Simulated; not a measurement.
# ZrCl6Ag2Br, r2SCAN: a self-consistent calculation at fixed positions

Program: an electronic-structure code (development build), plane waves with its own PAW datasets. The cell is a crystal's, with a point defect. It was generated, and needn't be a real material.

## Input

Lengths are in Å, energies in eV and positions fractional. Keys for the starting density, mixing and convergence are left out.

```yaml
crystal:
  lattice:
    - [3.680561, 6.328308, 0.019436]
    - [-3.691866, 6.334835, 0.058104]
    - [-0.030223, 0.03499, 5.740942]
  atoms:
    - { symbol: Zr, position: [0.989842, 0.003256, 0.987407] }
    - { symbol: Cl, position: [0.163154, 0.654648, 0.21845] }
    - { symbol: Cl, position: [0.150153, 0.170828, 0.215736] }
    - { symbol: Cl, position: [0.669444, 0.167094, 0.208146] }
    - { symbol: Cl, position: [0.854404, 0.305182, 0.795398] }
    - { symbol: Cl, position: [0.342409, 0.81701, 0.78058] }
    - { symbol: Cl, position: [0.829145, 0.855393, 0.808001] }
    - { symbol: Ag, position: [0.30412, 0.36139, 0.75526] }
    - { symbol: Ag, position: [0.662556, 0.648214, 0.323271] }
    - { symbol: Br, position: [0.493447, 0.523068, 0.037379] }
kpoints:
  mp_grid: { grid: [3, 3, 3], shift: [0.5, 0.5, 0.5] }
magnetization:
  spin_polarized: false
scf:
  occupations: { method: methfessel_paxton, width: 0.0471 }
hamiltonian:
  pseudopotentials: { kind: paw }
  xc: r2scan
basis:
  ecutwfc: 500
```

## Result

- Free energy: -28701.8284 eV per cell, -2870.1828 eV per atom (its zero depends on the PAW datasets)
- Energy extrapolated to zero smearing: -28701.8276 eV per cell
- Valence electrons: 99
- k-points at the start of the run: 14
- Spin: not polarised

Electrons near each atom are the smooth valence density's integral over a sphere (radii in Å: Zr 1.40, Cl 1.28, Ag 1.40, Br 1.40). The spheres may overlap, only waves up to 11 Å⁻¹ are summed, and the values aren't ionic charges.

| Atom | Electrons |
|---|---|
| Zr 1 | 10.35 |
| Cl 2 | 6.31 |
| Cl 3 | 6.24 |
| Cl 4 | 6.31 |
| Cl 5 | 6.39 |
| Cl 6 | 6.28 |
| Cl 7 | 6.35 |
| Ag 8 | 17.68 |
| Ag 9 | 17.78 |
| Br 10 | 6.38 |

Long-wave Fourier components of the smooth valence density, as its integral over the cell times exp(-iG·r), in electrons:

| h k l | d, Å | Re | Im |
|---|---|---|---|
| 0 1 0 | 6.376 | -10.3 | 0.27 |
| 1 0 0 | 6.366 | -3.38 | -0.87 |
| 1 1 0 | 6.331 | 7.53 | -0.74 |
| 0 0 1 | 5.740 | 16.5 | 0.77 |
| 0 1 1 | 4.299 | 23.6 | -4.38 |
| 1 1 1 | 4.279 | -2.35 | 5.29 |
| 1 0 -1 | 4.269 | -9.45 | -7.60 |
| 1 0 1 | 4.257 | 26.7 | -1.45 |
| 0 1 -1 | 4.234 | -5.76 | -6.98 |
| 1 1 -1 | 4.227 | 33.2 | 9.25 |
| 1 -1 0 | 3.686 | 29.7 | 8.74 |
| 1 2 0 | 3.666 | 22.4 | 2.02 |
| 2 1 0 | 3.660 | 22.4 | 6.16 |
| 0 2 0 | 3.188 | -8.55 | -1.97 |

This state isn't known to be the ground state.
